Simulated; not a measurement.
# Al2LuRh2, r2SCAN: a self-consistent calculation at fixed positions

Program: an electronic-structure code (development build), plane waves with its own PAW datasets. The cell is a known structure type with other elements put in, at an estimated volume. It was generated, and needn't be a real material.

## Input

Lengths are in Å, energies in eV and positions fractional. Keys for the starting density, mixing and convergence are left out.

```yaml
crystal:
  lattice:
    - [0.0, 4.02212, 0.0]
    - [4.02212, 0.0, 0.0]
    - [2.01106, 2.01106, -4.93601]
  atoms:
    - { symbol: Al, position: [0.362, 0.362, 0.276] }
    - { symbol: Al, position: [0.638, 0.638, 0.724] }
    - { symbol: Lu, position: [0.0, 0.0, 0.0] }
    - { symbol: Rh, position: [0.75, 0.25, 0.5] }
    - { symbol: Rh, position: [0.25, 0.75, 0.5] }
kpoints:
  mp_grid: { grid: [5, 5, 4], shift: [0.0, 0.0, 0.0] }
magnetization:
  spin_polarized: false
scf:
  occupations: { method: fermi_dirac }
  lower_state_search: "off"
hamiltonian:
  pseudopotentials: { kind: paw }
  xc: r2scan
basis:
  ecutwfc: 500
```

## Result

- Free energy: -28658.9046 eV per cell, -5731.7809 eV per atom (its zero depends on the PAW datasets)
- Energy extrapolated to zero smearing: -28658.8736 eV per cell
- Valence electrons: 65
- k-points at the start of the run: 33
- Spin: not polarised

Electrons near each atom are the smooth valence density's integral over a sphere (radii in Å: Al 1.40, Lu 1.40, Rh 1.40). The spheres may overlap, only waves up to 11 Å⁻¹ are summed, and the values aren't ionic charges.

| Atom | Electrons |
|---|---|
| Al 1 | 3.09 |
| Al 2 | 3.09 |
| Lu 3 | 22.77 |
| Rh 4 | 16.79 |
| Rh 5 | 16.79 |

Long-wave Fourier components of the smooth valence density, as its integral over the cell times exp(-iG·r), in electrons:

| h k l | d, Å | Re | Im |
|---|---|---|---|
| 0 0 1 | 4.936 | -7.87 | 0.00 |
| 0 1 0 | 3.725 | 17.8 | 0.00 |
| 0 1 1 | 3.725 | 17.8 | 0.00 |
| 1 0 0 | 3.725 | 17.8 | 0.00 |
| 1 0 1 | 3.725 | 17.8 | 0.00 |
| 1 1 1 | 2.844 | -3.11 | 0.00 |
| 1 -1 0 | 2.844 | -3.10 | 0.00 |
| 0 1 2 | 2.547 | 15.8 | 0.00 |
| 0 1 -1 | 2.547 | 15.8 | 0.00 |
| 1 0 2 | 2.547 | 15.8 | 0.00 |
| 1 0 -1 | 2.547 | 15.8 | 0.00 |
| 0 0 2 | 2.468 | 32.4 | 0.00 |
| 1 1 0 | 2.464 | 32.6 | 0.00 |
| 1 1 2 | 2.464 | 32.6 | 0.00 |

This state isn't known to be the ground state.
